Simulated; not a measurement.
# Pt8Al8Ca8, a composed functional: a self-consistent calculation at fixed positions

Program: an electronic-structure code (development build), plane waves with its own PAW datasets. The cell is strained, with displaced atoms. It was generated, and needn't be a real material.

## Input

Lengths are in Å, energies in eV and positions fractional. Keys for the starting density, mixing and convergence are left out.

```yaml
crystal:
  lattice:
    - [7.149567, 4.108521, 0.17521]
    - [-7.200054, 4.192853, -0.050137]
    - [0.122047, 0.11315, 7.760646]
  atoms:
    - { symbol: Pt, position: [0.015539, 0.223696, 0.408488] }
    - { symbol: Pt, position: [0.541061, 0.756828, 0.358528] }
    - { symbol: Pt, position: [0.715673, 0.982638, 0.874244] }
    - { symbol: Pt, position: [0.224865, 0.515005, 0.867656] }
    - { symbol: Pt, position: [0.779016, 0.478007, 0.103036] }
    - { symbol: Pt, position: [0.268956, 0.98447, 0.125708] }
    - { symbol: Pt, position: [0.460783, 0.257261, 0.613313] }
    - { symbol: Pt, position: [0.002862, 0.752864, 0.608286] }
    - { symbol: Al, position: [0.177547, 0.053936, 0.443198] }
    - { symbol: Al, position: [0.698317, 0.551367, 0.459819] }
    - { symbol: Al, position: [0.542362, 0.17937, 0.910492] }
    - { symbol: Al, position: [0.041528, 0.682173, 0.957212] }
    - { symbol: Al, position: [0.963334, 0.312249, 0.057842] }
    - { symbol: Al, position: [0.42156, 0.808418, 0.054618] }
    - { symbol: Al, position: [0.268661, 0.416101, 0.568247] }
    - { symbol: Al, position: [0.804587, 0.958076, 0.559105] }
    - { symbol: Ca, position: [0.599227, 0.111513, 0.314053] }
    - { symbol: Ca, position: [0.171361, 0.664554, 0.350117] }
    - { symbol: Ca, position: [0.119334, 0.103268, 0.840058] }
    - { symbol: Ca, position: [0.622176, 0.598768, 0.834367] }
    - { symbol: Ca, position: [0.372842, 0.411496, 0.172167] }
    - { symbol: Ca, position: [0.873775, 0.866111, 0.181782] }
    - { symbol: Ca, position: [0.862874, 0.349085, 0.663191] }
    - { symbol: Ca, position: [0.378099, 0.856301, 0.703711] }
kpoints:
  mp_grid: { grid: [3, 3, 3], shift: [0.0, 0.0, 0.5] }
magnetization:
  spin_polarized: false
scf:
  occupations: { method: cold, width: 0.0266 }
  lower_state_search: "off"
hamiltonian:
  pseudopotentials: { kind: paw }
  xc: { exchange: slater, correlation: pbe }
basis:
  ecutwfc: 420
```

## Result

- Free energy: -115258.5675 eV per cell, -4802.4403 eV per atom (its zero depends on the PAW datasets)
- Energy extrapolated to zero smearing: -115258.5677 eV per cell
- Valence electrons: 248
- k-points at the start of the run: 14
- Spin: not polarised

Electrons near each atom are the smooth valence density's integral over a sphere (radii in Å: Pt 1.40, Al 1.40, Ca 1.40). The spheres may overlap, only waves up to 11 Å⁻¹ are summed, and the values aren't ionic charges.

| Atom | Electrons |
|---|---|
| Pt 1 | 17.26 |
| Pt 2 | 17.07 |
| Pt 3 | 17.07 |
| Pt 4 | 17.16 |
| Pt 5 | 17.11 |
| Pt 6 | 17.13 |
| Pt 7 | 17.11 |
| Pt 8 | 17.05 |
| Al 9 | 2.46 |
| Al 10 | 2.15 |
| Al 11 | 2.22 |
| Al 12 | 2.51 |
| Al 13 | 2.20 |
| Al 14 | 2.49 |
| Al 15 | 2.47 |
| Al 16 | 2.44 |
| Ca 17 | 8.61 |
| Ca 18 | 8.70 |
| Ca 19 | 8.59 |
| Ca 20 | 8.59 |
| Ca 21 | 8.56 |
| Ca 22 | 8.65 |
| Ca 23 | 8.63 |
| Ca 24 | 8.71 |

Long-wave Fourier components of the smooth valence density, as its integral over the cell times exp(-iG·r), in electrons:

| h k l | d, Å | Re | Im |
|---|---|---|---|
| 0 0 1 | 7.755 | -0.98 | 2.33 |
| 0 1 0 | 7.223 | 4.01 | 5.76 |
| 1 -1 0 | 7.172 | -2.67 | 1.67 |
| 1 0 0 | 7.144 | -1.39 | -4.56 |
| 1 0 1 | 5.367 | -2.88 | 6.55 |
| 1 -1 1 | 5.351 | 1.14 | -3.04 |
| 0 1 1 | 5.312 | 1.05 | -0.19 |
| 0 1 -1 | 5.259 | -7.47 | 9.52 |
| 1 -1 -1 | 5.184 | 3.49 | 0.44 |
| 1 0 -1 | 5.149 | -6.85 | 0.01 |
| 1 -2 0 | 4.166 | 2.77 | 6.57 |
| 1 1 0 | 4.149 | -4.56 | -1.43 |
| 2 -1 0 | 4.120 | -3.64 | -0.90 |
| 0 0 2 | 3.878 | -14.3 | 2.16 |

This state isn't known to be the ground state.
